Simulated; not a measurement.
# P4Ge2Si2, PBE: a self-consistent calculation at fixed positions

Program: an electronic-structure code (development build), plane waves with its own PAW datasets. The cell is a known structure type with other elements put in, at an estimated volume. It was generated, and needn't be a real material.

## Input

Lengths are in Å, energies in eV and positions fractional. Keys for the starting density, mixing and convergence are left out.

```yaml
crystal:
  lattice:
    - [0.0, 5.689576, 0.0]
    - [5.689576, 0.0, 0.0]
    - [2.844788, 2.844788, -5.019775]
  atoms:
    - { symbol: P, position: [0.375, 0.395, 0.75] }
    - { symbol: P, position: [0.605, 0.125, 0.25] }
    - { symbol: P, position: [0.875, 0.855, 0.75] }
    - { symbol: P, position: [0.145, 0.625, 0.25] }
    - { symbol: Ge, position: [0.5, 0.5, 0.0] }
    - { symbol: Ge, position: [0.25, 0.75, 0.5] }
    - { symbol: Si, position: [0.0, 0.0, 0.0] }
    - { symbol: Si, position: [0.75, 0.25, 0.5] }
kpoints:
  mp_grid: { grid: [4, 4, 4], shift: [0.0, 0.0, 0.0] }
magnetization:
  spin_polarized: false
scf:
  occupations: { method: fermi_dirac }
  lower_state_search: "off"
hamiltonian:
  pseudopotentials: { kind: paw }
  xc: pbe
basis:
  ecutwfc: 420
```

## Result

- Free energy: -12881.8334 eV per cell, -1610.2292 eV per atom (its zero depends on the PAW datasets)
- Energy extrapolated to zero smearing: -12881.7414 eV per cell
- Valence electrons: 56
- k-points at the start of the run: 13
- Spin: not polarised

Electrons near each atom are the smooth valence density's integral over a sphere (radii in Å: P 1.39, Ge 1.40, Si 1.40). The spheres may overlap, only waves up to 11 Å⁻¹ are summed, and the values aren't ionic charges.

| Atom | Electrons |
|---|---|
| P 1 | 4.67 |
| P 2 | 4.67 |
| P 3 | 4.67 |
| P 4 | 4.67 |
| Ge 5 | 13.30 |
| Ge 6 | 13.30 |
| Si 7 | 3.22 |
| Si 8 | 3.22 |

Long-wave Fourier components of the smooth valence density, as its integral over the cell times exp(-iG·r), in electrons:

| h k l | d, Å | Re | Im |
|---|---|---|---|
| 0 1 0 | 4.950 | -10.0 | 10.0 |
| 0 1 1 | 4.950 | -10.0 | -10.0 |
| 1 0 0 | 4.950 | -10.0 | -10.0 |
| 1 0 1 | 4.950 | -10.0 | 10.0 |
| 1 1 0 | 3.139 | 22.1 | 7.72 |
| 1 1 2 | 3.139 | 22.1 | -7.72 |
| 1 -1 1 | 3.139 | 22.1 | 7.72 |
| 1 -1 -1 | 3.139 | 22.1 | -7.72 |
| 0 1 2 | 2.885 | -8.23 | 8.23 |
| 0 1 -1 | 2.885 | -8.23 | -8.23 |
| 1 0 2 | 2.885 | -8.23 | -8.23 |
| 1 0 -1 | 2.885 | -8.23 | 8.23 |
| 0 2 1 | 2.845 | 14.3 | 0.00 |
| 2 0 1 | 2.845 | 14.3 | 0.00 |

This state isn't known to be the ground state.
